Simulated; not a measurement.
# Sm2Cr2Ge6, RPBE: a self-consistent calculation at fixed positions

Program: an electronic-structure code (development build), plane waves with its own PAW datasets. The cell is a known structure type with other elements put in, at an estimated volume. It was generated, and needn't be a real material.

## Input

Lengths are in Å, energies in eV and positions fractional. Keys for the starting density, mixing and convergence are left out.

```yaml
crystal:
  lattice:
    - [3.104921, 5.37788, 0.0]
    - [-3.104921, 5.37788, 0.0]
    - [0.0, 0.0, 5.767279]
  atoms:
    - { symbol: Sm, position: [0.3333, 0.3334, 0.75] }
    - { symbol: Sm, position: [0.6666, 0.6667, 0.25] }
    - { symbol: Cr, position: [0.0, 0.0, 0.0] }
    - { symbol: Cr, position: [0.0, 0.0, 0.5] }
    - { symbol: Ge, position: [0.19335, 0.19335, 0.25] }
    - { symbol: Ge, position: [0.80665, 0.3867, 0.75] }
    - { symbol: Ge, position: [0.6133, 0.19335, 0.25] }
    - { symbol: Ge, position: [0.80665, 0.80665, 0.75] }
    - { symbol: Ge, position: [0.19335, 0.6133, 0.25] }
    - { symbol: Ge, position: [0.3867, 0.80665, 0.75] }
kpoints:
  mp_grid: { grid: [4, 4, 3], shift: [0.0, 0.0, 0.5] }
magnetization:
  spin_polarized: false
scf:
  occupations: { method: fermi_dirac }
  lower_state_search: "off"
hamiltonian:
  pseudopotentials: { kind: paw }
  xc: rpbe
basis:
  ecutwfc: 420
```

## Result

- Free energy: -49073.6153 eV per cell, -4907.3615 eV per atom (its zero depends on the PAW datasets)
- Energy extrapolated to zero smearing: -49072.8165 eV per cell
- Valence electrons: 144
- k-points at the start of the run: 14
- Spin: not polarised

Electrons near each atom are the smooth valence density's integral over a sphere (radii in Å: Sm 1.40, Cr 1.40, Ge 1.40). The spheres may overlap, only waves up to 11 Å⁻¹ are summed, and the values aren't ionic charges.

| Atom | Electrons |
|---|---|
| Sm 1 | 13.76 |
| Sm 2 | 13.76 |
| Cr 3 | 13.48 |
| Cr 4 | 13.48 |
| Ge 5 | 13.03 |
| Ge 6 | 13.03 |
| Ge 7 | 13.03 |
| Ge 8 | 13.03 |
| Ge 9 | 13.03 |
| Ge 10 | 13.03 |

Long-wave Fourier components of the smooth valence density, as its integral over the cell times exp(-iG·r), in electrons:

| h k l | d, Å | Re | Im |
|---|---|---|---|
| 0 1 0 | 5.378 | 10.2 | 0.00 |
| 1 0 0 | 5.378 | 10.2 | 0.00 |
| 1 1 0 | 5.378 | 10.2 | 0.00 |
| 0 1 1 | 3.933 | -8.27 | -0.01 |
| 0 1 -1 | 3.933 | 8.27 | 0.01 |
| 1 0 1 | 3.933 | -8.27 | 0.01 |
| 1 0 -1 | 3.933 | 8.27 | -0.01 |
| 1 1 1 | 3.933 | 8.26 | 0.00 |
| 1 1 -1 | 3.933 | -8.26 | 0.00 |
| 1 -1 0 | 3.105 | 22.1 | 0.01 |
| 1 2 0 | 3.105 | 22.1 | -0.01 |
| 2 1 0 | 3.105 | 22.1 | 0.01 |
| 0 0 2 | 2.884 | -54.9 | 0.00 |
| 0 2 0 | 2.689 | -15.0 | 0.00 |

This state isn't known to be the ground state.
